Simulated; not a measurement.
# Pb2Ti2O6, r2SCAN: a self-consistent calculation at fixed positions

Program: an electronic-structure code (development build), plane waves with its own PAW datasets. The cell matches entry 1011028 of the Crystallography Open Database, at 1.047 times its volume per atom. It carries a charge of +1 e.

## Input

Lengths are in Å, energies in eV and positions fractional. Keys for the starting density, mixing and convergence are left out.

```yaml
crystal:
  lattice:
    - [4.06213281, 0.0, 3.93519116]
    - [0.0, 4.27641031, 0.0]
    - [4.06213281, 0.0, -3.93519116]
  atoms:
    - { symbol: Pb, position: [0.0, 0.0, 0.0], spin: 0.0 }
    - { symbol: Pb, position: [0.5, 0.0, 0.5], spin: 0.0 }
    - { symbol: Ti, position: [0.0, 0.5, 0.5], spin: 1.0 }
    - { symbol: Ti, position: [0.5, 0.5, 0.0], spin: -1.0 }
    - { symbol: O, position: [0.25, 0.5, 0.25], spin: 0.0 }
    - { symbol: O, position: [0.75, 0.5, 0.75], spin: 0.0 }
    - { symbol: O, position: [0.0, 0.0, 0.5], spin: 0.0 }
    - { symbol: O, position: [0.5, 0.0, 0.0], spin: 0.0 }
    - { symbol: O, position: [0.25, 0.5, 0.75], spin: 0.0 }
    - { symbol: O, position: [0.75, 0.5, 0.25], spin: 0.0 }
kpoints:
  mp_grid: { grid: [3, 4, 3], shift: [0.5, 0.5, 0.5] }
magnetization:
  spin_polarized: true
scf:
  occupations: { method: fermi_dirac }
hamiltonian:
  pseudopotentials: { kind: paw }
  xc: r2scan
total_charge: 1
basis:
  ecutwfc: 500
```

## Result

- Free energy: -32279.0345 eV per cell, -3227.9034 eV per atom (its zero depends on the PAW datasets)
- Energy extrapolated to zero smearing: -32278.9705 eV per cell
- Valence electrons: 87
- k-points at the start of the run: 8
- Spin: collinear
- Total spin moment of the cell: about 0.8 μB

Electrons near each atom are the smooth valence density's integral over a sphere (radii in Å: Pb 1.40, Ti 1.40, O 0.95). The spheres may overlap, only waves up to 11 Å⁻¹ are summed, and the values aren't ionic charges. The spin moments are the program's own, from other spheres that don't overlap.

| Atom | Electrons | Spin moment, μB |
|---|---|---|
| Pb 1 | 11.63 | 0.01 |
| Pb 2 | 11.63 | 0.01 |
| Ti 3 | 11.24 | -0.05 |
| Ti 4 | 11.24 | -0.05 |
| O 5 | 5.64 | 0.13 |
| O 6 | 5.64 | 0.13 |
| O 7 | 5.55 | 0.18 |
| O 8 | 5.55 | 0.18 |
| O 9 | 5.60 | 0.16 |
| O 10 | 5.60 | 0.16 |

Long-wave Fourier components of the smooth valence density, as the integral over the cell of the density times exp(-iG·r), in electrons:

| h k l | d, Å | Re | Im |
|---|---|---|---|
| 0 1 0 | 4.276 | -8.64 | 0.00 |
| 1 0 1 | 4.062 | -8.62 | 0.00 |
| 1 0 -1 | 3.935 | -8.58 | 0.00 |
| 1 1 1 | 2.945 | 19.7 | 0.00 |
| 1 -1 1 | 2.945 | 19.7 | 0.00 |
| 1 1 -1 | 2.896 | 19.3 | 0.00 |
| 1 -1 -1 | 2.896 | 19.3 | 0.00 |
| 0 0 2 | 2.826 | 18.8 | 0.00 |
| 2 0 0 | 2.826 | 18.8 | 0.00 |
| 0 1 2 | 2.358 | 21.8 | 0.00 |
| 0 1 -2 | 2.358 | 21.8 | 0.00 |
| 2 1 0 | 2.358 | 21.8 | 0.00 |
| 2 -1 0 | 2.358 | 21.8 | 0.00 |
| 0 2 0 | 2.138 | 39.8 | 0.00 |

This state isn't known to be the ground state.
